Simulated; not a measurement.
# Ni4H4Sn4Ce4, r2SCAN: a self-consistent calculation at fixed positions

Program: an electronic-structure code (development build), plane waves with its own PAW datasets. The cell matches entry 1533267 of the Crystallography Open Database, at 1.015 times its volume per atom.

## Input

Lengths are in Å, energies in eV and positions fractional. Keys for the starting density, mixing and convergence are left out.

```yaml
crystal:
  lattice:
    - [7.2749625, 0.0, 0.0]
    - [0.0, 8.48913142, 0.0]
    - [0.0, 0.0, 4.42045939]
  atoms:
    - { symbol: Ni, position: [0.7868, 0.8999, 0.233] }
    - { symbol: Ni, position: [0.2132, 0.1001, 0.733] }
    - { symbol: Ni, position: [0.7132, 0.3999, 0.733] }
    - { symbol: Ni, position: [0.2868, 0.6001, 0.233] }
    - { symbol: H, position: [0.4325, 0.0757, 0.768] }
    - { symbol: H, position: [0.5675, 0.9243, 0.268] }
    - { symbol: H, position: [0.0675, 0.5757, 0.268] }
    - { symbol: H, position: [0.9325, 0.4243, 0.768] }
    - { symbol: Sn, position: [0.6729, 0.5753, 0.259] }
    - { symbol: Sn, position: [0.3271, 0.4247, 0.759] }
    - { symbol: Sn, position: [0.8271, 0.0753, 0.759] }
    - { symbol: Sn, position: [0.1729, 0.9247, 0.259] }
    - { symbol: Ce, position: [0.01, 0.3063, 0.211] }
    - { symbol: Ce, position: [0.99, 0.6937, 0.711] }
    - { symbol: Ce, position: [0.49, 0.8063, 0.711] }
    - { symbol: Ce, position: [0.51, 0.1937, 0.211] }
kpoints:
  mp_grid: { grid: [3, 2, 4], shift: [0.0, 0.5, 0.0] }
magnetization:
  spin_polarized: false
scf:
  occupations: { method: fermi_dirac, width: 0.0397 }
hamiltonian:
  pseudopotentials: { kind: paw }
  xc: r2scan
basis:
  ecutwfc: 500
```

## Result

- Free energy: -73966.6923 eV per cell, -4622.9183 eV per atom (its zero depends on the PAW datasets)
- Energy extrapolated to zero smearing: -73966.6378 eV per cell
- Valence electrons: 180
- k-points at the start of the run: 6
- Spin: not polarised

Electrons near each atom are the smooth valence density's integral over a sphere (radii in Å: Ni 1.38, H 0.66, Sn 1.40, Ce 1.40). The spheres may overlap, only waves up to 11 Å⁻¹ are summed, and the values aren't ionic charges.

| Atom | Electrons |
|---|---|
| Ni 1 | 17.72 |
| Ni 2 | 17.72 |
| Ni 3 | 17.72 |
| Ni 4 | 17.72 |
| H 5 | 0.70 |
| H 6 | 0.70 |
| H 7 | 0.70 |
| H 8 | 0.70 |
| Sn 9 | 12.37 |
| Sn 10 | 12.37 |
| Sn 11 | 12.37 |
| Sn 12 | 12.37 |
| Ce 13 | 9.31 |
| Ce 14 | 9.31 |
| Ce 15 | 9.31 |
| Ce 16 | 9.31 |

Long-wave Fourier components of the smooth valence density, as its integral over the cell times exp(-iG·r), in electrons:

| h k l | d, Å | Re | Im |
|---|---|---|---|
| 1 1 0 | 5.524 | 16.6 | 0.00 |
| 1 -1 0 | 5.524 | 16.6 | 0.00 |
| 0 2 0 | 4.245 | 23.8 | 0.00 |
| 0 1 1 | 3.921 | 31.4 | -3.48 |
| 0 1 -1 | 3.921 | -31.4 | -3.48 |
| 1 2 0 | 3.666 | -27.7 | 0.00 |
| 1 -2 0 | 3.666 | 27.7 | 0.00 |
| 2 0 0 | 3.638 | -48.8 | 0.00 |
| 1 1 1 | 3.451 | 18.3 | 6.51 |
| 1 1 -1 | 3.451 | -18.3 | 6.51 |
| 1 -1 1 | 3.451 | 18.3 | 6.51 |
| 1 -1 -1 | 3.451 | -18.3 | 6.51 |
| 2 1 0 | 3.344 | -3.15 | 0.00 |
| 2 -1 0 | 3.344 | 3.15 | 0.00 |

This state isn't known to be the ground state.
